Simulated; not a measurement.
# N4H8MnCl2, a composed functional: a self-consistent calculation at fixed positions

Program: an electronic-structure code (development build), plane waves with its own PAW datasets. The cell is a crystal's, with a point defect. It was generated, and needn't be a real material.

## Input

Lengths are in Å, energies in eV and positions fractional. Keys for the starting density, mixing and convergence are left out.

```yaml
crystal:
  lattice:
    - [4.573825, 4.035461, 0.000357]
    - [4.572172, -4.033587, -8.1e-05]
    - [1.154657, 1.0e-05, -4.166258]
  atoms:
    - { symbol: "N", position: [0.246837, 0.845063, 0.596838] }
    - { symbol: H, position: [0.143908, 0.735488, 0.403554] }
    - { symbol: "N", position: [0.744394, 0.14539, 0.391356] }
    - { symbol: "N", position: [0.853872, 0.24199, 0.608568] }
    - { symbol: "N", position: [0.31798, 0.994313, 0.457798] }
    - { symbol: H, position: [0.014792, 0.669386, 0.539675] }
    - { symbol: H, position: [0.661501, 0.998411, 0.516342] }
    - { symbol: H, position: [0.996729, 0.347195, 0.492149] }
    - { symbol: Mn, position: [0.991641, 0.990656, 0.018281] }
    - { symbol: Cl, position: [0.290377, 0.273509, 0.991686] }
    - { symbol: Cl, position: [0.712258, 0.713135, 0.00062] }
    - { symbol: H, position: [0.374886, 0.735717, 0.686949] }
    - { symbol: H, position: [0.264253, 0.637058, 0.280454] }
    - { symbol: H, position: [0.642727, 0.261134, 0.286643] }
    - { symbol: H, position: [0.724844, 0.358121, 0.694656] }
kpoints:
  mp_grid: { grid: [3, 3, 4], shift: [0.0, 0.0, 0.0] }
magnetization:
  spin_polarized: false
scf:
  occupations: { method: fermi_dirac }
  lower_state_search: "off"
hamiltonian:
  pseudopotentials: { kind: paw }
  xc: { exchange: rpw86, correlation: lda }
basis:
  ecutwfc: 420
```

## Result

- Free energy: -7883.0870 eV per cell, -525.5391 eV per atom (its zero depends on the PAW datasets)
- Energy extrapolated to zero smearing: -7882.9769 eV per cell
- Valence electrons: 57
- k-points at the start of the run: 19
- Spin: not polarised

Electrons near each atom are the smooth valence density's integral over a sphere (radii in Å: N 1.02, H 0.66, Mn 1.40, Cl 1.28). The spheres may overlap, only waves up to 11 Å⁻¹ are summed, and the values aren't ionic charges.

| Atom | Electrons |
|---|---|
| N 1 | 6.12 |
| H 2 | 0.78 |
| N 3 | 5.39 |
| N 4 | 5.26 |
| N 5 | 5.78 |
| H 6 | 0.63 |
| H 7 | 0.86 |
| H 8 | 0.79 |
| Mn 9 | 14.00 |
| Cl 10 | 6.20 |
| Cl 11 | 6.18 |
| H 12 | 0.87 |
| H 13 | 0.63 |
| H 14 | 1.03 |
| H 15 | 0.91 |

Long-wave Fourier components of the smooth valence density, as its integral over the cell times exp(-iG·r), in electrons:

| h k l | d, Å | Re | Im |
|---|---|---|---|
| 1 0 0 | 5.953 | 11.8 | 0.26 |
| 0 1 0 | 5.950 | 19.6 | -2.63 |
| 1 1 0 | 4.407 | 13.1 | -3.14 |
| 0 0 1 | 4.166 | 5.10 | -0.30 |
| 1 -1 0 | 4.035 | 6.61 | -1.11 |
| 1 0 1 | 3.745 | 9.35 | 2.22 |
| 0 1 1 | 3.745 | 1.92 | 0.16 |
| 1 1 1 | 3.535 | 2.17 | 5.03 |
| 1 0 -1 | 3.156 | 6.46 | 1.04 |
| 0 1 -1 | 3.156 | 3.70 | 4.47 |
| 2 0 0 | 2.976 | -6.04 | 5.43 |
| 0 2 0 | 2.975 | -0.30 | -0.15 |
| 1 -1 -1 | 2.898 | 25.8 | 2.42 |
| 1 -1 1 | 2.898 | 26.3 | -0.86 |

This state isn't known to be the ground state.
